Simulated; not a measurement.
# Na4S4C4N4Sn, PBE: a self-consistent calculation at fixed positions

Program: an electronic-structure code (development build), plane waves with its own PAW datasets. The cell is a crystal's, with a point defect. It was generated, and needn't be a real material.

## Input

Lengths are in Å, energies in eV and positions fractional. Keys for the starting density, mixing and convergence are left out.

```yaml
crystal:
  lattice:
    - [13.578909, -0.006531, -0.005769]
    - [-0.001996, 4.159214, 0.006149]
    - [-0.00244, 0.008509, 5.741221]
  atoms:
    - { symbol: Na, position: [0.382698, 0.241395, 0.912384] }
    - { symbol: Na, position: [0.108927, 0.758438, 0.453577] }
    - { symbol: Na, position: [0.891472, 0.250446, 0.59974] }
    - { symbol: Na, position: [0.607239, 0.733109, 0.049418] }
    - { symbol: S, position: [0.179092, 0.232475, 0.088775] }
    - { symbol: S, position: [0.310106, 0.805638, 0.601277] }
    - { symbol: S, position: [0.684229, 0.252339, 0.39231] }
    - { symbol: S, position: [0.812982, 0.695069, 0.871513] }
    - { symbol: C, position: [0.115107, 0.270432, 0.893672] }
    - { symbol: C, position: [0.392838, 0.746041, 0.37408] }
    - { symbol: C, position: [0.613894, 0.262741, 0.635147] }
    - { symbol: C, position: [0.885482, 0.756292, 0.116128] }
    - { symbol: "N", position: [0.068024, 0.249675, 0.698095] }
    - { symbol: "N", position: [0.433231, 0.711726, 0.19735] }
    - { symbol: "N", position: [0.567791, 0.244427, 0.797528] }
    - { symbol: "N", position: [0.940857, 0.752577, 0.3116] }
    - { symbol: Sn, position: [0.988075, 0.516543, 0.999729] }
kpoints:
  mp_grid: { grid: [2, 4, 3], shift: [0.5, 0.5, 0.5] }
magnetization:
  spin_polarized: false
scf:
  occupations: { method: fermi_dirac }
  lower_state_search: "off"
hamiltonian:
  pseudopotentials: { kind: paw }
  xc: pbe
basis:
  ecutwfc: 420
```

## Result

- Free energy: -18112.1149 eV per cell, -1065.4185 eV per atom (its zero depends on the PAW datasets)
- Energy extrapolated to zero smearing: -18112.0171 eV per cell
- Valence electrons: 110
- k-points at the start of the run: 12
- Spin: not polarised

Electrons near each atom are the smooth valence density's integral over a sphere (radii in Å: Na 1.40, S 1.32, C 1.06, N 1.02, Sn 1.40). The spheres may overlap, only waves up to 11 Å⁻¹ are summed, and the values aren't ionic charges.

| Atom | Electrons |
|---|---|
| Na 1 | 8.22 |
| Na 2 | 8.28 |
| Na 3 | 8.32 |
| Na 4 | 8.22 |
| S 5 | 6.16 |
| S 6 | 5.50 |
| S 7 | 5.56 |
| S 8 | 5.58 |
| C 9 | 5.03 |
| C 10 | 4.74 |
| C 11 | 4.96 |
| C 12 | 4.56 |
| N 13 | 5.16 |
| N 14 | 5.33 |
| N 15 | 5.45 |
| N 16 | 5.06 |
| Sn 17 | 12.97 |

Long-wave Fourier components of the smooth valence density, as its integral over the cell times exp(-iG·r), in electrons:

| h k l | d, Å | Re | Im |
|---|---|---|---|
| 1 0 0 | 13.579 | 14.0 | 0.55 |
| 2 0 0 | 6.790 | 19.0 | 0.91 |
| 0 0 1 | 5.741 | 11.9 | 5.10 |
| 1 0 -1 | 5.290 | -2.31 | 0.31 |
| 1 0 1 | 5.286 | -3.47 | 2.12 |
| 3 0 0 | 4.526 | 11.2 | 2.57 |
| 2 0 -1 | 4.386 | 10.2 | 2.13 |
| 2 0 1 | 4.382 | 9.50 | 0.43 |
| 0 1 0 | 4.159 | -11.1 | 0.46 |
| 1 -1 0 | 3.978 | -8.85 | -4.65 |
| 1 1 0 | 3.976 | -9.48 | -3.00 |
| 3 0 -1 | 3.556 | 7.36 | 4.13 |
| 3 0 1 | 3.553 | 4.25 | 3.08 |
| 2 -1 0 | 3.548 | -6.71 | -3.16 |

This state isn't known to be the ground state.
